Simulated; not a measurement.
# F2Ba2O2Pd, r2SCAN with spin-orbit coupling: a self-consistent calculation at fixed positions

Program: an electronic-structure code (development build), plane waves with its own PAW datasets. The cell matches entry 7117865 of the Crystallography Open Database, at 1.030 times its volume per atom.

## Input

Lengths are in Å, energies in eV and positions fractional. Keys for the starting density, mixing and convergence are left out.

```yaml
crystal:
  lattice:
    - [0.0, 4.180914, 0.0]
    - [4.180914, 0.0, 0.0]
    - [2.090457, 2.090457, -7.092698]
  atoms:
    - { symbol: F, position: [0.75, 0.25, 0.5] }
    - { symbol: F, position: [0.25, 0.75, 0.5] }
    - { symbol: Ba, position: [0.3652, 0.3652, 0.2696] }
    - { symbol: Ba, position: [0.6348, 0.6348, 0.7304] }
    - { symbol: O, position: [0.5, 0.0, 0.0] }
    - { symbol: O, position: [0.0, 0.5, 0.0] }
    - { symbol: Pd, position: [0.0, 0.0, 0.0], spin: 1, spin_axis: [0.51829, 0.76274, -0.38679] }
kpoints:
  mp_grid: { grid: [5, 5, 3], shift: [0.0, 0.0, 0.0] }
magnetization:
  noncollinear: true
  spin_orbit: true
scf:
  occupations: { method: gaussian, width: 0.0344 }
hamiltonian:
  pseudopotentials: { kind: paw_fr }
  xc: r2scan
basis:
  ecutwfc: 500
```

## Result

- Free energy: -21645.4720 eV per cell, -3092.2103 eV per atom (its zero depends on the PAW datasets)
- Energy extrapolated to zero smearing: -21645.4712 eV per cell
- Valence electrons: 64
- k-points at the start of the run: 38
- Spin: spinor wavefunctions
- Total spin moment of the cell: about (0.0, 0.1, 0.0) μB

Electrons near each atom are the smooth valence density's integral over a sphere (radii in Å: F 0.96, Ba 1.40, O 0.95, Pd 1.40). The spheres may overlap, only waves up to 11 Å⁻¹ are summed, and the values aren't ionic charges. The spin moments are the program's own, under a smooth weight round each atom that overlaps its neighbours', so an atom can show some of a neighbour's spin and they needn't add up to the total.

| Atom | Electrons | Spin moment (x, y, z), μB |
|---|---|---|
| F 1 | 6.74 | 0.00, 0.00, 0.00 |
| F 2 | 6.74 | 0.00, 0.00, 0.00 |
| Ba 3 | 7.39 | 0.00, 0.00, 0.00 |
| Ba 4 | 7.39 | 0.00, 0.00, 0.00 |
| O 5 | 5.64 | 0.01, 0.01, -0.01 |
| O 6 | 5.64 | 0.01, 0.01, -0.01 |
| Pd 7 | 17.31 | 0.02, 0.03, -0.01 |

Long-wave Fourier components of the smooth valence density, as its integral over the cell times exp(-iG·r), in electrons:

| h k l | d, Å | Re | Im |
|---|---|---|---|
| 0 0 1 | 7.093 | 12.5 | 0.00 |
| 0 1 0 | 4.010 | 6.80 | 0.00 |
| 0 1 1 | 4.010 | 6.80 | 0.00 |
| 1 0 0 | 4.010 | 6.80 | 0.00 |
| 1 0 1 | 4.010 | 6.80 | 0.00 |
| 0 0 2 | 3.546 | 26.1 | 0.00 |
| 0 1 2 | 3.132 | 18.1 | 0.00 |
| 0 1 -1 | 3.132 | 18.1 | 0.00 |
| 1 0 2 | 3.132 | 18.1 | 0.00 |
| 1 0 -1 | 3.132 | 18.1 | 0.00 |
| 1 1 1 | 2.956 | -1.84 | 0.00 |
| 1 -1 0 | 2.956 | -1.84 | 0.00 |
| 1 1 0 | 2.729 | 12.1 | 0.00 |
| 1 1 2 | 2.729 | 12.1 | 0.00 |

This state isn't known to be the ground state.
